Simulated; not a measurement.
# Te2PdSc6, r2SCAN: a self-consistent calculation at fixed positions

Program: an electronic-structure code (development build), plane waves with its own PAW datasets. The cell is a known structure type with other elements put in, then strained and with its atoms displaced. It was generated, and needn't be a real material.

## Input

Lengths are in Å, energies in eV and positions fractional. Keys for the starting density, mixing and convergence are left out.

```yaml
crystal:
  lattice:
    - [7.480059, 0.116254, 0.074468]
    - [-3.63935, 6.314874, -0.214721]
    - [0.037727, -0.103829, 3.842051]
  atoms:
    - { symbol: Te, position: [0.331365, 0.665653, 0.004547] }
    - { symbol: Te, position: [0.669725, 0.339355, 0.001129] }
    - { symbol: Pd, position: [0.008751, 0.001166, 0.505396] }
    - { symbol: Sc, position: [0.61312, 0.006527, 0.493762] }
    - { symbol: Sc, position: [0.379082, 0.375401, 0.495686] }
    - { symbol: Sc, position: [0.002755, 0.603781, 0.488443] }
    - { symbol: Sc, position: [0.234687, 0.005175, 0.995729] }
    - { symbol: Sc, position: [0.753896, 0.752919, 0.003112] }
    - { symbol: Sc, position: [0.009729, 0.24765, 0.969699] }
kpoints:
  mp_grid: { grid: [3, 3, 5], shift: [0.5, 0.0, 0.5] }
magnetization:
  spin_polarized: false
scf:
  occupations: { method: fermi_dirac, width: 0.1294 }
  lower_state_search: "off"
hamiltonian:
  pseudopotentials: { kind: paw }
  xc: r2scan
basis:
  ecutwfc: 500
```

## Result

- Free energy: -33825.6485 eV per cell, -3758.4054 eV per atom (its zero depends on the PAW datasets)
- Energy extrapolated to zero smearing: -33825.4119 eV per cell
- Valence electrons: 116
- k-points at the start of the run: 23
- Spin: not polarised

Electrons near each atom are the smooth valence density's integral over a sphere (radii in Å: Te 1.40, Pd 1.40, Sc 1.40). The spheres may overlap, only waves up to 11 Å⁻¹ are summed, and the values aren't ionic charges.

| Atom | Electrons |
|---|---|
| Te 1 | 14.39 |
| Te 2 | 14.40 |
| Pd 3 | 17.71 |
| Sc 4 | 9.54 |
| Sc 5 | 9.61 |
| Sc 6 | 9.57 |
| Sc 7 | 9.79 |
| Sc 8 | 9.69 |
| Sc 9 | 9.79 |

Long-wave Fourier components of the smooth valence density, as its integral over the cell times exp(-iG·r), in electrons:

| h k l | d, Å | Re | Im |
|---|---|---|---|
| 1 0 0 | 6.539 | 8.84 | -1.92 |
| 0 1 0 | 6.363 | 6.89 | -1.55 |
| 1 -1 0 | 6.357 | 8.39 | -0.89 |
| 0 0 1 | 3.837 | 8.70 | 0.48 |
| 1 1 0 | 3.742 | 17.2 | 1.31 |
| 2 -1 0 | 3.738 | 19.3 | -4.67 |
| 1 -2 0 | 3.640 | 20.0 | 2.79 |
| 0 1 -1 | 3.369 | -14.5 | 0.03 |
| 1 -1 1 | 3.353 | -11.5 | 1.38 |
| 1 0 -1 | 3.324 | -11.8 | -1.02 |
| 1 0 1 | 3.295 | -11.3 | 2.45 |
| 2 0 0 | 3.269 | 2.98 | -3.28 |
| 1 -1 -1 | 3.221 | -9.14 | -0.72 |
| 0 1 1 | 3.208 | -10.6 | 2.16 |

This state isn't known to be the ground state.
